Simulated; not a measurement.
# O6Ti2Hg2, PBE: a self-consistent calculation at fixed positions

Program: an electronic-structure code (development build), plane waves with its own PAW datasets. The cell is strained, with displaced atoms. It was generated, and needn't be a real material.

## Input

Lengths are in Å, energies in eV and positions fractional. Keys for the starting density, mixing and convergence are left out.

```yaml
crystal:
  lattice:
    - [2.429948, 4.655138, -0.236799]
    - [-2.676004, 4.797198, -0.052454]
    - [-2.749419, 1.505606, 4.559353]
  atoms:
    - { symbol: O, position: [0.659071, 0.084407, 0.757297] }
    - { symbol: O, position: [0.257241, 0.898173, 0.731709] }
    - { symbol: O, position: [0.858868, 0.48896, 0.75652] }
    - { symbol: O, position: [0.756337, 0.087655, 0.283077] }
    - { symbol: O, position: [0.317861, 0.931587, 0.239301] }
    - { symbol: O, position: [0.189274, 0.485108, 0.264507] }
    - { symbol: Ti, position: [0.017982, 0.998906, 0.994012] }
    - { symbol: Ti, position: [0.525471, 0.993794, 0.501372] }
    - { symbol: Hg, position: [0.240363, 0.507592, 0.750568] }
    - { symbol: Hg, position: [0.725638, 0.513649, 0.248894] }
kpoints:
  mp_grid: { grid: [5, 5, 4], shift: [0.5, 0.5, 0.0] }
magnetization:
  spin_polarized: false
scf:
  occupations: { method: gaussian, width: 0.0661 }
  lower_state_search: "off"
hamiltonian:
  pseudopotentials: { kind: paw }
  xc: pbe
basis:
  ecutwfc: 420
```

## Result

- Free energy: -36032.6836 eV per cell, -3603.2684 eV per atom (its zero depends on the PAW datasets)
- Energy extrapolated to zero smearing: -36032.6836 eV per cell
- Valence electrons: 100
- k-points at the start of the run: 51
- Spin: not polarised

Electrons near each atom are the smooth valence density's integral over a sphere (radii in Å: O 0.95, Ti 1.40, Hg 1.40). The spheres may overlap, only waves up to 11 Å⁻¹ are summed, and the values aren't ionic charges.

| Atom | Electrons |
|---|---|
| O 1 | 5.75 |
| O 2 | 5.69 |
| O 3 | 5.78 |
| O 4 | 5.73 |
| O 5 | 5.78 |
| O 6 | 5.72 |
| Ti 7 | 11.96 |
| Ti 8 | 12.35 |
| Hg 9 | 18.75 |
| Hg 10 | 18.62 |

Long-wave Fourier components of the smooth valence density, as its integral over the cell times exp(-iG·r), in electrons:

| h k l | d, Å | Re | Im |
|---|---|---|---|
| 1 1 0 | 4.542 | 1.11 | 0.62 |
| 0 0 1 | 4.500 | -1.23 | 0.54 |
| 0 1 1 | 4.392 | -1.32 | -0.04 |
| 1 0 0 | 4.054 | -1.12 | -0.92 |
| 1 0 -1 | 3.838 | -5.39 | -5.87 |
| 1 1 1 | 3.752 | -6.53 | -4.70 |
| 0 1 0 | 3.737 | -5.16 | 1.42 |
| 1 1 -1 | 2.832 | 30.7 | -1.12 |
| 0 1 2 | 2.765 | 32.8 | -0.75 |
| 1 2 1 | 2.745 | 23.7 | -1.12 |
| 2 1 0 | 2.608 | 24.1 | -1.22 |
| 1 0 1 | 2.560 | 27.6 | 0.99 |
| 1 -1 -1 | 2.545 | 25.1 | 3.31 |
| 1 0 -2 | 2.399 | 3.24 | 0.21 |

This state isn't known to be the ground state.
